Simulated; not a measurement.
# Bi6CdTi, a composed functional: a self-consistent calculation at fixed positions

Program: an electronic-structure code (development build), plane waves with its own PAW datasets. The cell is a known structure type with other elements put in, then strained and with its atoms displaced. It was generated, and needn't be a real material.

## Input

Lengths are in Å, energies in eV and positions fractional. Keys for the starting density, mixing and convergence are left out.

```yaml
crystal:
  lattice:
    - [7.025135, 0.012575, -0.178447]
    - [-3.501677, 5.798553, 0.289845]
    - [-3.66641, 2.133089, 6.109466]
  atoms:
    - { symbol: Bi, position: [0.403694, 0.979597, 0.220774] }
    - { symbol: Bi, position: [0.075563, 0.233084, 0.209603] }
    - { symbol: Bi, position: [0.808634, 0.638529, 0.216175] }
    - { symbol: Bi, position: [0.633476, 0.062591, 0.789894] }
    - { symbol: Bi, position: [0.955612, 0.778104, 0.780337] }
    - { symbol: Bi, position: [0.197506, 0.377786, 0.799767] }
    - { symbol: Cd, position: [0.009517, 0.005034, 0.008879] }
    - { symbol: Ti, position: [0.498139, 0.511966, 0.498595] }
kpoints:
  mp_grid: { grid: [3, 4, 3], shift: [0.5, 0.0, 0.0] }
magnetization:
  spin_polarized: false
scf:
  occupations: { method: cold, width: 0.0278 }
  lower_state_search: "off"
hamiltonian:
  pseudopotentials: { kind: paw }
  xc: { exchange: { rpbe: 0.61, b88: 0.39 }, correlation: pbesol }
basis:
  ecutwfc: 420
```

## Result

- Free energy: -85411.1403 eV per cell, -10676.3925 eV per atom (its zero depends on the PAW datasets)
- Energy extrapolated to zero smearing: -85411.1407 eV per cell
- Valence electrons: 122
- k-points at the start of the run: 19
- Spin: not polarised

Electrons near each atom are the smooth valence density's integral over a sphere (radii in Å: Bi 1.40, Cd 1.40, Ti 1.40). The spheres may overlap, only waves up to 11 Å⁻¹ are summed, and the values aren't ionic charges.

| Atom | Electrons |
|---|---|
| Bi 1 | 12.99 |
| Bi 2 | 12.99 |
| Bi 3 | 13.09 |
| Bi 4 | 13.00 |
| Bi 5 | 12.86 |
| Bi 6 | 13.14 |
| Cd 7 | 20.37 |
| Ti 8 | 10.57 |

Long-wave Fourier components of the smooth valence density, as its integral over the cell times exp(-iG·r), in electrons:

| h k l | d, Å | Re | Im |
|---|---|---|---|
| 0 0 1 | 5.937 | 24.7 | -1.42 |
| 1 -1 -1 | 5.816 | 19.3 | 3.67 |
| 1 0 0 | 5.688 | 20.1 | -1.39 |
| 0 1 0 | 5.402 | 17.3 | -2.10 |
| 0 1 1 | 5.018 | 27.6 | -5.05 |
| 1 0 -1 | 5.008 | 31.8 | -3.29 |
| 1 -1 0 | 4.794 | 27.4 | -0.37 |
| 1 -1 -2 | 3.718 | 28.0 | 5.56 |
| 1 0 1 | 3.565 | 23.7 | -0.40 |
| 2 -1 -1 | 3.509 | 2.44 | 2.93 |
| 0 1 -1 | 3.418 | 23.6 | -1.44 |
| 1 1 0 | 3.393 | -7.68 | 2.27 |
| 1 -2 -1 | 3.375 | -0.86 | 1.62 |
| 0 1 2 | 3.132 | 0.29 | -1.67 |

This state isn't known to be the ground state.
